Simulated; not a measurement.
# Cu2SbPtSe4, a composed functional: a self-consistent calculation at fixed positions

Program: an electronic-structure code (development build), plane waves with its own PAW datasets. The cell is a known structure type with other elements put in, at an estimated volume. It was generated, and needn't be a real material.

## Input

Lengths are in Å, energies in eV and positions fractional. Keys for the starting density, mixing and convergence are left out.

```yaml
crystal:
  lattice:
    - [0.0, 5.718687, 0.0]
    - [5.718687, 0.0, 0.0]
    - [2.859343, 2.859343, -5.629407]
  atoms:
    - { symbol: Cu, position: [0.25, 0.75, 0.5] }
    - { symbol: Cu, position: [0.75, 0.25, 0.5] }
    - { symbol: Sb, position: [0.5, 0.5, 0.0] }
    - { symbol: Pt, position: [0.0, 0.0, 0.0] }
    - { symbol: Se, position: [0.3794, 0.3794, 0.7526] }
    - { symbol: Se, position: [0.6206, 0.132, 0.2474] }
    - { symbol: Se, position: [0.868, 0.868, 0.7526] }
    - { symbol: Se, position: [0.132, 0.6206, 0.2474] }
kpoints:
  mp_grid: { grid: [4, 4, 3], shift: [0.0, 0.0, 0.5] }
magnetization:
  spin_polarized: false
scf:
  occupations: { method: fermi_dirac, width: 0.0179 }
  lower_state_search: "off"
hamiltonian:
  pseudopotentials: { kind: paw }
  xc: { exchange: r2scan, correlation: pbesol }
basis:
  ecutwfc: 500
```

## Result

- Free energy: -54266.8362 eV per cell, -6783.3545 eV per atom (its zero depends on the PAW datasets)
- Energy extrapolated to zero smearing: -54266.8325 eV per cell
- Valence electrons: 135
- k-points at the start of the run: 17
- Spin: not polarised

Electrons near each atom are the smooth valence density's integral over a sphere (radii in Å: Cu 1.40, Sb 1.40, Pt 1.40, Se 1.40). The spheres may overlap, only waves up to 11 Å⁻¹ are summed, and the values aren't ionic charges.

| Atom | Electrons |
|---|---|
| Cu 1 | 18.44 |
| Cu 2 | 18.44 |
| Sb 3 | 13.33 |
| Pt 4 | 17.01 |
| Se 5 | 15.24 |
| Se 6 | 15.24 |
| Se 7 | 15.24 |
| Se 8 | 15.24 |

Long-wave Fourier components of the smooth valence density, as its integral over the cell times exp(-iG·r), in electrons:

| h k l | d, Å | Re | Im |
|---|---|---|---|
| 0 0 1 | 5.629 | -6.07 | 0.00 |
| 0 1 0 | 5.099 | 1.64 | 0.00 |
| 1 0 0 | 5.099 | 1.64 | 0.00 |
| 0 1 1 | 5.099 | 1.64 | 0.00 |
| 1 0 1 | 5.099 | 1.64 | 0.00 |
| 1 1 1 | 4.044 | -8.26 | 0.00 |
| 1 -1 0 | 4.044 | -8.26 | 0.00 |
| 1 1 0 | 3.284 | 51.5 | 45.9 |
| 1 1 2 | 3.284 | 51.5 | -45.9 |
| 1 -1 1 | 3.284 | 51.5 | 45.9 |
| 1 -1 -1 | 3.284 | 51.5 | -45.9 |
| 0 1 2 | 3.138 | 3.44 | 0.00 |
| 0 1 -1 | 3.138 | 3.44 | 0.00 |
| 1 0 2 | 3.138 | 3.44 | 0.00 |

This state isn't known to be the ground state.
